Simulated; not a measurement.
# Ni2Sn2Cl12, a composed functional +U: a self-consistent calculation at fixed positions

Program: an electronic-structure code (development build), plane waves with its own PAW datasets. The cell is a slab in vacuum. It was generated, and needn't be a real material.

## Input

Lengths are in Å, energies in eV and positions fractional. Keys for the starting density, mixing and convergence are left out.

```yaml
crystal:
  lattice:
    - [6.670826, 0.0, 0.0]
    - [0.045195, 9.26776, 0.0]
    - [0.0, 0.0, 23.0281145]
  atoms:
    - { symbol: Ni, position: [0.41521, 0.117463, 0.47647017] }
    - { symbol: Ni, position: [0.904407, 0.653156, 0.62180653] }
    - { symbol: Sn, position: [0.415683, 0.624024, 0.47729119] }
    - { symbol: Sn, position: [0.911525, 0.151884, 0.62478704] }
    - { symbol: Cl, position: [0.812564, 0.009206, 0.4298357] }
    - { symbol: Cl, position: [0.305306, 0.55483, 0.57380587] }
    - { symbol: Cl, position: [0.218112, 0.20843, 0.36911402] }
    - { symbol: Cl, position: [0.717951, 0.735854, 0.51790262] }
    - { symbol: Cl, position: [0.213275, 0.833531, 0.48468696] }
    - { symbol: Cl, position: [0.706559, 0.367382, 0.63088598] }
    - { symbol: Cl, position: [0.519697, 0.674318, 0.38174363] }
    - { symbol: Cl, position: [0.008561, 0.215795, 0.52586805] }
    - { symbol: Cl, position: [0.113016, 0.487616, 0.43505322] }
    - { symbol: Cl, position: [0.597551, 0.02297, 0.58423519] }
    - { symbol: Cl, position: [0.621076, 0.389848, 0.46881977] }
    - { symbol: Cl, position: [0.111195, 0.929849, 0.61450544] }
kpoints:
  mp_grid: { grid: [3, 2, 1], shift: [0.5, 0.0, 0.0] }
magnetization:
  spin_polarized: false
scf:
  occupations: { method: fermi_dirac, width: 0.0656 }
  lower_state_search: "off"
hamiltonian:
  pseudopotentials: { kind: paw }
  xc: { exchange: { pbe: 0.27, b88: 0.73 }, correlation: pbesol }
  hubbard:
    projectors: all-electron-ortho-atomic
    sites: [{ species: Ni, l: d, u: 7.18, j: 0.42 }]
efield:
  axis: 3
  dipole_correction: true
basis:
  ecutwfc: 420
```

## Result

- Free energy: -36816.7921 eV per cell, -2301.0495 eV per atom (its zero depends on the PAW datasets)
- Energy extrapolated to zero smearing: -36816.6172 eV per cell
- Valence electrons: 148
- k-points at the start of the run: 4
- Spin: not polarised

Electrons near each atom are the smooth valence density's integral over a sphere (radii in Å: Ni 1.38, Sn 1.40, Cl 1.28). The spheres may overlap, only waves up to 11 Å⁻¹ are summed, and the values aren't ionic charges.

| Atom | Electrons |
|---|---|
| Ni 1 | 16.59 |
| Ni 2 | 16.72 |
| Sn 3 | 12.27 |
| Sn 4 | 12.14 |
| Cl 5 | 5.92 |
| Cl 6 | 6.19 |
| Cl 7 | 5.90 |
| Cl 8 | 6.14 |
| Cl 9 | 6.19 |
| Cl 10 | 6.15 |
| Cl 11 | 6.16 |
| Cl 12 | 6.13 |
| Cl 13 | 6.04 |
| Cl 14 | 6.12 |
| Cl 15 | 6.11 |
| Cl 16 | 6.13 |

Eigenvalues of the Hubbard occupation matrices (for one spin):

- Ni 1 3d: 0.36 0.99 1.00 1.00 1.00
- Ni 2 3d: 0.50 0.99 0.99 1.00 1.00

Long-wave Fourier components of the smooth valence density, as its integral over the cell times exp(-iG·r), in electrons:

| h k l | d, Å | Re | Im |
|---|---|---|---|
| 0 0 1 | 23.028 | -126 | 18.0 |
| 0 0 2 | 11.514 | 72.5 | -22.8 |
| 0 1 0 | 9.268 | 0.72 | 0.58 |
| 0 1 1 | 8.598 | -3.88 | -0.72 |
| 0 1 -1 | 8.598 | 1.47 | -1.51 |
| 0 0 3 | 7.676 | -16.9 | 9.79 |
| 0 1 2 | 7.220 | 6.98 | 0.85 |
| 0 1 -2 | 7.220 | -2.28 | 2.64 |
| 1 0 0 | 6.671 | -0.94 | 1.39 |
| 1 0 1 | 6.407 | -10.7 | 22.7 |
| 1 0 -1 | 6.407 | 23.7 | -18.2 |
| 0 1 3 | 5.912 | -8.64 | 0.62 |
| 0 1 -3 | 5.912 | 1.72 | -2.14 |
| 1 0 2 | 5.772 | 4.52 | -40.7 |

This state isn't known to be the ground state.
